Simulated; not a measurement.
# Sb3I6, PBE: a self-consistent calculation at fixed positions

Program: an electronic-structure code (development build), plane waves with its own PAW datasets. The cell is a known structure type with other elements put in, at an estimated volume. It was generated, and needn't be a real material.

## Input

Lengths are in Å, energies in eV and positions fractional. Keys for the starting density, mixing and convergence are left out.

```yaml
crystal:
  lattice:
    - [4.530698, 0.0, 0.0]
    - [-2.265349, 3.923702, 0.0]
    - [0.0, 0.0, 20.816157]
  atoms:
    - { symbol: Sb, position: [0.0, 0.0, 0.0] }
    - { symbol: Sb, position: [0.0, 0.0, 0.33333] }
    - { symbol: Sb, position: [0.66667, 0.33333, 0.66667] }
    - { symbol: I, position: [0.0, 0.0, 0.579] }
    - { symbol: I, position: [0.33333, 0.66667, 0.088] }
    - { symbol: I, position: [0.66667, 0.33333, 0.912] }
    - { symbol: I, position: [0.33333, 0.66667, 0.755] }
    - { symbol: I, position: [0.66667, 0.33333, 0.245] }
    - { symbol: I, position: [0.33333, 0.66667, 0.421] }
kpoints:
  mp_grid: { grid: [5, 5, 1], shift: [0.0, 0.0, 0.5] }
magnetization:
  spin_polarized: false
scf:
  occupations: { method: cold, width: 0.1424 }
  lower_state_search: "off"
hamiltonian:
  pseudopotentials: { kind: paw }
  xc: pbe
basis:
  ecutwfc: 420
```

## Result

- Free energy: -64530.6846 eV per cell, -7170.0761 eV per atom (its zero depends on the PAW datasets)
- Energy extrapolated to zero smearing: -64530.6753 eV per cell
- Valence electrons: 147
- k-points at the start of the run: 5
- Spin: not polarised

Electrons near each atom are the smooth valence density's integral over a sphere (radii in Å: Sb 1.40, I 1.40). The spheres may overlap, only waves up to 11 Å⁻¹ are summed, and the values aren't ionic charges.

| Atom | Electrons |
|---|---|
| Sb 1 | 12.80 |
| Sb 2 | 12.80 |
| Sb 3 | 12.80 |
| I 4 | 15.02 |
| I 5 | 15.01 |
| I 6 | 15.01 |
| I 7 | 15.01 |
| I 8 | 15.01 |
| I 9 | 15.01 |

Long-wave Fourier components of the smooth valence density, as its integral over the cell times exp(-iG·r), in electrons:

| h k l | d, Å | Re | Im |
|---|---|---|---|
| 0 0 1 | 20.816 | 0.10 | 0.00 |
| 0 0 2 | 10.408 | -0.11 | 0.00 |
| 0 0 3 | 6.939 | 31.6 | 0.00 |
| 0 0 4 | 5.204 | -0.24 | 0.00 |
| 0 0 5 | 4.163 | 0.42 | 0.01 |
| 1 0 0 | 3.924 | -2.47 | -1.43 |
| 1 -1 0 | 3.924 | -2.47 | 1.43 |
| 0 1 0 | 3.924 | -2.47 | 1.43 |
| 1 0 1 | 3.856 | -11.0 | -0.27 |
| 1 0 -1 | 3.856 | -5.24 | 9.63 |
| 1 -1 1 | 3.856 | -5.24 | -9.63 |
| 1 -1 -1 | 3.856 | -11.0 | 0.27 |
| 0 1 1 | 3.856 | -5.24 | -9.63 |
| 0 1 -1 | 3.856 | -11.0 | 0.27 |

This state isn't known to be the ground state.
